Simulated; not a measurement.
# LuFe2O4, a composed functional: a self-consistent calculation at fixed positions

Program: an electronic-structure code (development build), plane waves with its own PAW datasets. The cell matches entry 9007824 of the Crystallography Open Database, at 1.010 times its volume per atom.

## Input

Lengths are in Å, energies in eV and positions fractional. Keys for the starting density, mixing and convergence are left out.

```yaml
crystal:
  lattice:
    - [3.451456, 0.0, 0.0]
    - [-1.725728, 2.989051, 0.0]
    - [0.0, -1.992698, 8.453258]
  atoms:
    - { symbol: Lu, position: [0.0, 0.0, 0.0] }
    - { symbol: Fe, position: [0.21518, 0.43036, 0.64554] }
    - { symbol: Fe, position: [0.78482, 0.56964, 0.35446] }
    - { symbol: O, position: [0.1281, 0.2562, 0.3843] }
    - { symbol: O, position: [0.8719, 0.7438, 0.6157] }
    - { symbol: O, position: [0.2926, 0.5852, 0.8778] }
    - { symbol: O, position: [0.7074, 0.4148, 0.1222] }
kpoints:
  mp_grid: { grid: [4, 4, 1], shift: [0, 0, 0] }
magnetization:
  spin_polarized: false
scf:
  occupations: { method: fermi_dirac, width: 0.011 }
hamiltonian:
  pseudopotentials: { kind: paw }
  xc: { exchange: pbesol, correlation: pbesol, exx: { coeff: 0.405 } }
basis:
  ecutwfc: 420
```

## Result

The hybrid ran on the mesh above. Its free energy and density were then corrected to a 6×6×2 mesh, by adding the change that a PBEsol run showed between the two meshes.

- Free energy: -25841.5992 eV per cell, -3691.6570 eV per atom (its zero depends on the PAW datasets)
- Valence electrons: 81
- k-points at the start of the run: 7
- Spin: not polarised

Electrons near each atom are the smooth valence density's integral over a sphere (radii in Å: Lu 1.40, Fe 1.40, O 0.95). The spheres may overlap, only waves up to 11 Å⁻¹ are summed, and the values aren't ionic charges.

| Atom | Electrons |
|---|---|
| Lu 1 | 23.04 |
| Fe 2 | 15.74 |
| Fe 3 | 15.74 |
| O 4 | 5.69 |
| O 5 | 5.69 |
| O 6 | 5.80 |
| O 7 | 5.80 |

Long-wave Fourier components of the smooth valence density, as its integral over the cell times exp(-iG·r), in electrons:

| h k l | d, Å | Re | Im |
|---|---|---|---|
| 0 0 1 | 8.453 | 4.76 | 0.00 |
| 0 0 2 | 4.227 | 15.1 | 0.00 |
| 0 1 -1 | 2.969 | 25.9 | 0.00 |
| 1 0 0 | 2.969 | 25.8 | 0.00 |
| 1 -1 0 | 2.969 | 25.8 | 0.00 |
| 0 1 0 | 2.909 | -11.4 | 0.00 |
| 1 0 -1 | 2.909 | -11.4 | 0.00 |
| 1 -1 1 | 2.909 | -11.4 | 0.00 |
| 0 0 3 | 2.818 | 35.6 | 0.00 |
| 0 1 -2 | 2.704 | 25.5 | 0.00 |
| 1 0 1 | 2.704 | 25.5 | 0.00 |
| 1 -1 -1 | 2.704 | 25.5 | 0.00 |
| 0 1 1 | 2.575 | 20.8 | 0.00 |
| 1 0 -2 | 2.575 | 20.9 | 0.00 |

This state isn't known to be the ground state.
